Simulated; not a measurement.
# Ga8N7C, r2SCAN: a self-consistent calculation at fixed positions

Program: an electronic-structure code (development build), plane waves with its own PAW datasets. The cell is a crystal's, with a point defect. It was generated, and needn't be a real material.

## Input

Lengths are in Å, energies in eV and positions fractional. Keys for the starting density, mixing and convergence are left out.

```yaml
crystal:
  lattice:
    - [0.0, 4.47701165, 4.47701165]
    - [4.47701165, 0.0, 4.47701165]
    - [4.47701165, 4.47701165, 0.0]
  atoms:
    - { symbol: Ga, position: [0.0, 0.0, 0.0] }
    - { symbol: Ga, position: [0.0, 0.0, 0.5] }
    - { symbol: Ga, position: [0.0, 0.5, 0.0] }
    - { symbol: Ga, position: [0.996330107, 0.501223298, 0.501223298] }
    - { symbol: Ga, position: [0.5, 0.0, 0.0] }
    - { symbol: Ga, position: [0.501223298, 0.996330107, 0.501223298] }
    - { symbol: Ga, position: [0.501223298, 0.501223298, 0.996330107] }
    - { symbol: Ga, position: [0.501223298, 0.501223298, 0.501223298] }
    - { symbol: "N", position: [0.125, 0.125, 0.125] }
    - { symbol: "N", position: [0.125, 0.125, 0.625] }
    - { symbol: "N", position: [0.125, 0.625, 0.125] }
    - { symbol: "N", position: [0.125, 0.625, 0.625] }
    - { symbol: "N", position: [0.625, 0.125, 0.125] }
    - { symbol: "N", position: [0.625, 0.125, 0.625] }
    - { symbol: "N", position: [0.625, 0.625, 0.125] }
    - { symbol: C, position: [0.625, 0.625, 0.625], spin: 1.0 }
kpoints:
  mp_grid: { grid: [4, 4, 4], shift: [0.0, 0.0, 0.0] }
magnetization:
  spin_polarized: true
scf:
  occupations: { method: fermi_dirac, width: 0.0772 }
hamiltonian:
  pseudopotentials: { kind: paw }
  xc: r2scan
basis:
  ecutwfc: 500
```

## Result

- Free energy: -33274.1354 eV per cell, -2079.6335 eV per atom (its zero depends on the PAW datasets)
- Energy extrapolated to zero smearing: -33274.1009 eV per cell
- Valence electrons: 143
- k-points at the start of the run: 8
- Spin: collinear, with every site's spin moment under 0.01 μB

Electrons near each atom are the smooth valence density's integral over a sphere (radii in Å: Ga 1.40, N 1.02, C 1.06). The spheres may overlap, only waves up to 11 Å⁻¹ are summed, and the values aren't ionic charges.

| Atom | Electrons |
|---|---|
| Ga 1 | 13.08 |
| Ga 2 | 13.08 |
| Ga 3 | 13.08 |
| Ga 4 | 13.12 |
| Ga 5 | 13.08 |
| Ga 6 | 13.12 |
| Ga 7 | 13.12 |
| Ga 8 | 13.12 |
| N 9 | 5.06 |
| N 10 | 5.04 |
| N 11 | 5.04 |
| N 12 | 5.04 |
| N 13 | 5.04 |
| N 14 | 5.04 |
| N 15 | 5.04 |
| C 16 | 4.05 |

Long-wave Fourier components of the smooth valence density, as its integral over the cell times exp(-iG·r), in electrons:

| h k l | d, Å | Re | Im |
|---|---|---|---|
| 0 0 1 | 5.170 | 0.67 | -0.16 |
| 0 1 0 | 5.170 | 0.67 | -0.16 |
| 1 0 0 | 5.170 | 0.67 | -0.16 |
| 1 1 1 | 5.170 | -0.67 | -0.16 |
| 0 1 1 | 4.477 | 0.00 | 0.29 |
| 1 0 1 | 4.477 | 0.00 | 0.29 |
| 1 1 0 | 4.477 | 0.00 | 0.29 |
| 0 1 -1 | 3.166 | -0.98 | 0.00 |
| 1 0 -1 | 3.166 | -0.98 | 0.00 |
| 1 1 2 | 3.166 | 0.98 | 0.00 |
| 1 2 1 | 3.166 | 0.98 | 0.00 |
| 1 -1 0 | 3.166 | -0.98 | 0.00 |
| 2 1 1 | 3.166 | 0.98 | 0.00 |
| 0 1 2 | 2.700 | -0.69 | -0.57 |

This state isn't known to be the ground state.
